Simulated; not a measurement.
# Pr2S6Ho2, a composed functional: a self-consistent calculation at fixed positions

Program: an electronic-structure code (development build), plane waves with its own PAW datasets. The cell is a known structure type with other elements put in, at an estimated volume. It was generated, and needn't be a real material.

## Input

Lengths are in Å, energies in eV and positions fractional. Keys for the starting density, mixing and convergence are left out.

```yaml
crystal:
  lattice:
    - [3.94775438, 0.0, 0.0]
    - [1.97387719, -6.41687063, 0.0]
    - [0.0, 0.0, -9.70224156]
  atoms:
    - { symbol: Pr, position: [0.74829, 0.50342, 0.75] }
    - { symbol: Pr, position: [0.25171, 0.49658, 0.25] }
    - { symbol: S, position: [0.35599, 0.28802, 0.93736] }
    - { symbol: S, position: [0.64401, 0.71198, 0.43736] }
    - { symbol: S, position: [0.64401, 0.71198, 0.06264] }
    - { symbol: S, position: [0.35599, 0.28802, 0.56264] }
    - { symbol: Ho, position: [0.0, 0.0, 0.0] }
    - { symbol: Ho, position: [0.0, 0.0, 0.5] }
    - { symbol: S, position: [0.08671, 0.82658, 0.75] }
    - { symbol: S, position: [0.91329, 0.17342, 0.25] }
kpoints:
  mp_grid: { grid: [5, 3, 2], shift: [0.5, 0.0, 0.5] }
magnetization:
  spin_polarized: false
scf:
  occupations: { method: methfessel_paxton, width: 0.1989 }
  lower_state_search: "off"
hamiltonian:
  pseudopotentials: { kind: paw }
  xc: { exchange: { slater: 0.8, b88: 0.2 }, correlation: pbe }
basis:
  ecutwfc: 420
```

## Result

- Free energy: -40847.7129 eV per cell, -4084.7713 eV per atom (its zero depends on the PAW datasets)
- Energy extrapolated to zero smearing: -40847.6132 eV per cell
- Valence electrons: 104
- k-points at the start of the run: 8
- Spin: not polarised

Electrons near each atom are the smooth valence density's integral over a sphere (radii in Å: Pr 1.40, S 1.32, Ho 1.40). The spheres may overlap, only waves up to 11 Å⁻¹ are summed, and the values aren't ionic charges.

| Atom | Electrons |
|---|---|
| Pr 1 | 10.25 |
| Pr 2 | 10.25 |
| S 3 | 5.21 |
| S 4 | 5.21 |
| S 5 | 5.21 |
| S 6 | 5.21 |
| Ho 7 | 18.95 |
| Ho 8 | 18.95 |
| S 9 | 5.30 |
| S 10 | 5.30 |

Long-wave Fourier components of the smooth valence density, as its integral over the cell times exp(-iG·r), in electrons:

| h k l | d, Å | Re | Im |
|---|---|---|---|
| 0 1 0 | 6.417 | 16.4 | 0.00 |
| 0 1 1 | 5.352 | -1.77 | 0.00 |
| 0 1 -1 | 5.352 | 1.77 | 0.00 |
| 0 0 2 | 4.851 | 20.1 | 0.00 |
| 0 1 2 | 3.870 | 40.2 | 0.00 |
| 0 1 -2 | 3.870 | 40.2 | 0.00 |
| 1 0 0 | 3.773 | 27.9 | 0.00 |
| 1 1 0 | 3.773 | 27.9 | 0.00 |
| 1 0 1 | 3.517 | -5.94 | 0.00 |
| 1 0 -1 | 3.517 | 5.94 | 0.00 |
| 1 1 1 | 3.517 | 5.94 | 0.00 |
| 1 1 -1 | 3.517 | -5.94 | 0.00 |
| 0 2 0 | 3.208 | 26.7 | 0.00 |
| 0 2 1 | 3.046 | -5.76 | 0.00 |

This state isn't known to be the ground state.
